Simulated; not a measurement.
# Rh2Li2O4, a composed functional: a self-consistent calculation at fixed positions

Program: an electronic-structure code (development build), plane waves with its own PAW datasets. The cell is strained, with displaced atoms. It was generated, and needn't be a real material.

## Input

Lengths are in Å, energies in eV and positions fractional. Keys for the starting density, mixing and convergence are left out.

```yaml
crystal:
  lattice:
    - [4.424155, 2.587416, -0.111607]
    - [-1.458888, 2.559998, 0.002979]
    - [-1.557233, 0.801983, 4.692803]
  atoms:
    - { symbol: Rh, position: [0.004082, 0.021892, 0.00175] }
    - { symbol: Rh, position: [0.497467, 0.511368, 0.998079] }
    - { symbol: Li, position: [0.258725, 0.241477, 0.509271] }
    - { symbol: Li, position: [0.74451, 0.751949, 0.497231] }
    - { symbol: O, position: [0.121435, 0.619524, 0.742778] }
    - { symbol: O, position: [0.622893, 0.13545, 0.749952] }
    - { symbol: O, position: [0.37378, 0.87229, 0.25136] }
    - { symbol: O, position: [0.864733, 0.363549, 0.249285] }
kpoints:
  mp_grid: { grid: [4, 6, 4], shift: [0.0, 0.5, 0.0] }
magnetization:
  spin_polarized: false
scf:
  occupations: { method: fermi_dirac, width: 0.1128 }
  lower_state_search: "off"
hamiltonian:
  pseudopotentials: { kind: paw }
  xc: { exchange: r2scan, correlation: pbe }
basis:
  ecutwfc: 500
```

## Result

- Free energy: -15515.3754 eV per cell, -1939.4219 eV per atom (its zero depends on the PAW datasets)
- Energy extrapolated to zero smearing: -15515.3752 eV per cell
- Valence electrons: 64
- k-points at the start of the run: 48
- Spin: not polarised

Electrons near each atom are the smooth valence density's integral over a sphere (radii in Å: Rh 1.40, Li 1.40, O 0.95). The spheres may overlap, only waves up to 11 Å⁻¹ are summed, and the values aren't ionic charges.

| Atom | Electrons |
|---|---|
| Rh 1 | 16.63 |
| Rh 2 | 16.69 |
| Li 3 | 3.61 |
| Li 4 | 3.63 |
| O 5 | 5.75 |
| O 6 | 5.75 |
| O 7 | 5.76 |
| O 8 | 5.75 |

Long-wave Fourier components of the smooth valence density, as the integral over the cell of the density times exp(-iG·r), in electrons:

| h k l | d, Å | Re | Im |
|---|---|---|---|
| 1 0 0 | 4.999 | -0.41 | -0.33 |
| 0 0 1 | 4.669 | 22.4 | 0.11 |
| 1 0 -1 | 3.865 | -0.26 | -0.27 |
| 1 0 1 | 3.089 | 0.35 | -0.32 |
| 0 1 1 | 2.812 | 0.17 | -1.55 |
| 0 1 0 | 2.808 | -0.09 | -1.11 |
| 1 1 0 | 2.533 | 15.3 | -1.96 |
| 1 -1 -1 | 2.511 | 14.4 | 1.79 |
| 2 0 0 | 2.500 | 14.3 | -0.12 |
| 2 0 -1 | 2.439 | 5.57 | -0.85 |
| 1 1 1 | 2.394 | 5.33 | -2.69 |
| 1 -1 0 | 2.371 | 5.27 | 1.41 |
| 0 0 2 | 2.335 | 5.40 | -0.42 |
| 1 0 -2 | 2.321 | 0.41 | 0.17 |

This state isn't known to be the ground state.
